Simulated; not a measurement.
# PbPd2Y, a composed functional: a self-consistent calculation at fixed positions

Program: an electronic-structure code (development build), plane waves with its own PAW datasets. The cell matches entry 1523930 of the Crystallography Open Database, at 1.048 times its volume per atom.

## Input

Lengths are in Å, energies in eV and positions fractional. Keys for the starting density, mixing and convergence are left out.

```yaml
crystal:
  lattice:
    - [0.0, 3.446881, 3.446881]
    - [3.446881, 0.0, 3.446881]
    - [3.446881, 3.446881, 0.0]
  atoms:
    - { symbol: Pb, position: [0.0, 0.0, 0.0] }
    - { symbol: Pd, position: [0.25, 0.25, 0.25] }
    - { symbol: Pd, position: [0.75, 0.75, 0.75] }
    - { symbol: "Y", position: [0.5, 0.5, 0.5] }
kpoints:
  mp_grid: { grid: [5, 5, 5], shift: [0.0, 0.0, 0.0] }
magnetization:
  spin_polarized: false
scf:
  occupations: { method: methfessel_paxton, width: 0.0112 }
  lower_state_search: "off"
hamiltonian:
  pseudopotentials: { kind: paw }
  xc: { exchange: r2scan, correlation: pbesol }
basis:
  ecutwfc: 500
```

## Result

- Free energy: -29792.9553 eV per cell, -7448.2388 eV per atom (its zero depends on the PAW datasets)
- Energy extrapolated to zero smearing: -29792.9551 eV per cell
- Valence electrons: 61
- k-points at the start of the run: 10
- Spin: not polarised

Electrons near each atom are the smooth valence density's integral over a sphere (radii in Å: Pb 1.40, Pd 1.40, Y 1.40). The spheres may overlap, only waves up to 11 Å⁻¹ are summed, and the values aren't ionic charges.

| Atom | Electrons |
|---|---|
| Pb 1 | 12.13 |
| Pd 2 | 17.33 |
| Pd 3 | 17.33 |
| Y 4 | 8.85 |

Long-wave Fourier components of the smooth valence density, as its integral over the cell times exp(-iG·r), in electrons:

| h k l | d, Å | Re | Im |
|---|---|---|---|
| 0 0 1 | 3.980 | 2.73 | 0.00 |
| 0 1 0 | 3.980 | 2.73 | 0.00 |
| 1 0 0 | 3.980 | 2.73 | 0.00 |
| 1 1 1 | 3.980 | 2.73 | 0.00 |
| 0 1 1 | 3.447 | -11.3 | 0.00 |
| 1 0 1 | 3.447 | -11.3 | 0.00 |
| 1 1 0 | 3.447 | -11.3 | 0.00 |
| 0 1 -1 | 2.437 | 29.0 | 0.00 |
| 1 0 -1 | 2.437 | 29.0 | 0.00 |
| 1 1 2 | 2.437 | 29.0 | 0.00 |
| 1 2 1 | 2.437 | 29.0 | 0.00 |
| 1 -1 0 | 2.437 | 29.0 | 0.00 |
| 2 1 1 | 2.437 | 29.0 | 0.00 |
| 0 1 2 | 2.079 | 1.51 | 0.00 |

This state isn't known to be the ground state.
